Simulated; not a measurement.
# RuIn2, a composed functional: a self-consistent calculation at fixed positions

Program: an electronic-structure code (development build), plane waves with its own PAW datasets. The system is an isolated atom, molecule or cluster in a periodic box.

## Input

Lengths are in Å, energies in eV and positions fractional. Keys for the starting density, mixing and convergence are left out.

```yaml
crystal:
  lattice:
    - [10.746255, 0.0, 0.0]
    - [0.0, 12.090802, 0.0]
    - [0.0, 0.0, 10.847943]
  atoms:
    - { symbol: Ru, position: [0.587026554, 0.509209792, 0.409102269], spin: 2 }
    - { symbol: In, position: [0.412973446, 0.632950877, 0.454159446] }
    - { symbol: In, position: [0.539402895, 0.367049123, 0.590897731] }
kpoints:
  mp_grid: { grid: [1, 1, 1], shift: [0, 0, 0] }
magnetization:
  spin_polarized: true
scf:
  occupations: { method: gaussian, width: 0.0628 }
hamiltonian:
  pseudopotentials: { kind: paw }
  xc:
    exchange: pbe
    correlation: pbe
    exx: { coeff: 0.452, omega: 0.295 }
basis:
  ecutwfc: 420
```

## Result

- Free energy: -17085.6722 eV per cell, -5695.2241 eV per atom (its zero depends on the PAW datasets)
- Energy extrapolated to zero smearing: -17085.6722 eV per cell
- Valence electrons: 42
- k-points at the start of the run: 1
- Spin: collinear
- Total spin moment of the cell: about 2.0 μB

Electrons near each atom are the smooth valence density's integral over a sphere (radii in Å: Ru 1.40, In 1.40). The spheres may overlap, only waves up to 11 Å⁻¹ are summed, and the values aren't ionic charges. The spin moments are the program's own, from other spheres that don't overlap.

| Atom | Electrons | Spin moment, μB |
|---|---|---|
| Ru 1 | 14.90 | 1.87 |
| In 2 | 11.43 | -0.05 |
| In 3 | 11.31 | -0.03 |

Long-wave Fourier components of the smooth valence density, as its integral over the cell times exp(-iG·r), in electrons:

| h k l | d, Å | Re | Im |
|---|---|---|---|
| 0 1 0 | 12.091 | -32.1 | 0.94 |
| 0 0 1 | 10.848 | -35.1 | -5.12 |
| 1 0 0 | 10.746 | -35.5 | 4.51 |
| 0 1 1 | 8.074 | 34.5 | 4.14 |
| 0 1 -1 | 8.074 | 19.0 | -7.87 |
| 1 1 0 | 8.032 | 33.4 | -5.21 |
| 1 -1 0 | 8.032 | 20.7 | -5.80 |
| 1 0 1 | 7.634 | 30.6 | 0.51 |
| 1 0 -1 | 7.634 | 28.8 | -6.40 |
| 1 1 1 | 6.455 | -37.0 | 0.29 |
| 1 1 -1 | 6.455 | -19.5 | 9.06 |
| 1 -1 1 | 6.455 | -12.0 | -1.19 |
| 1 -1 -1 | 6.455 | -21.9 | 7.87 |
| 0 2 0 | 6.045 | 11.6 | -1.65 |

This state isn't known to be the ground state.
